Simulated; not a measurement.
# CrZrF6, PBE: a self-consistent calculation at fixed positions

Program: an electronic-structure code (development build), plane waves with its own PAW datasets. The cell is a known structure type with other elements put in, then strained and with its atoms displaced. It was generated, and needn't be a real material.

## Input

Lengths are in Å, energies in eV and positions fractional. Keys for the starting density, mixing and convergence are left out.

```yaml
crystal:
  lattice:
    - [2.56125, 4.415396, 0.040346]
    - [-2.546371, 4.406806, 0.028693]
    - [0.005343, -2.905493, 4.518225]
  atoms:
    - { symbol: Cr, position: [0.050934, 0.92511, 0.953929] }
    - { symbol: Zr, position: [0.477891, 0.483043, 0.437544] }
    - { symbol: F, position: [0.204117, 0.582915, 0.736766] }
    - { symbol: F, position: [0.897659, 0.211379, 0.75117] }
    - { symbol: F, position: [0.724493, 0.912247, 0.803282] }
    - { symbol: F, position: [0.747489, 0.416752, 0.251918] }
    - { symbol: F, position: [0.105839, 0.790476, 0.281701] }
    - { symbol: F, position: [0.392886, 0.043968, 0.262823] }
kpoints:
  mp_grid: { grid: [4, 4, 4], shift: [0.0, 0.0, 0.5] }
magnetization:
  spin_polarized: false
scf:
  occupations: { method: cold, width: 0.1445 }
  lower_state_search: "off"
hamiltonian:
  pseudopotentials: { kind: paw }
  xc: pbe
basis:
  ecutwfc: 420
```

## Result

- Free energy: -12412.6007 eV per cell, -1551.5751 eV per atom (its zero depends on the PAW datasets)
- Energy extrapolated to zero smearing: -12412.5954 eV per cell
- Valence electrons: 68
- k-points at the start of the run: 32
- Spin: not polarised

Electrons near each atom are the smooth valence density's integral over a sphere (radii in Å: Cr 1.40, Zr 1.40, F 0.96). The spheres may overlap, only waves up to 11 Å⁻¹ are summed, and the values aren't ionic charges.

| Atom | Electrons |
|---|---|
| Cr 1 | 16.84 |
| Zr 2 | 10.46 |
| F 3 | 6.89 |
| F 4 | 6.75 |
| F 5 | 7.02 |
| F 6 | 6.77 |
| F 7 | 6.80 |
| F 8 | 6.75 |

Long-wave Fourier components of the smooth valence density, as its integral over the cell times exp(-iG·r), in electrons:

| h k l | d, Å | Re | Im |
|---|---|---|---|
| 0 0 1 | 4.541 | 3.01 | -0.10 |
| 1 0 0 | 4.224 | 8.37 | -2.14 |
| 0 1 0 | 4.204 | 5.57 | 5.62 |
| 1 1 -1 | 4.177 | 11.7 | -0.04 |
| 1 1 0 | 3.729 | 21.7 | 5.98 |
| 0 1 -1 | 3.697 | 17.5 | 0.59 |
| 1 0 -1 | 3.692 | 19.2 | -10.2 |
| 1 0 1 | 2.715 | 8.27 | 10.4 |
| 0 1 1 | 2.701 | 13.0 | 7.56 |
| 1 1 -2 | 2.675 | 10.3 | -6.15 |
| 1 -1 0 | 2.554 | -0.12 | -6.23 |
| 2 1 -1 | 2.552 | -0.69 | -0.82 |
| 1 2 -1 | 2.545 | -0.64 | 1.18 |
| 1 1 1 | 2.334 | -5.73 | 1.26 |

This state isn't known to be the ground state.
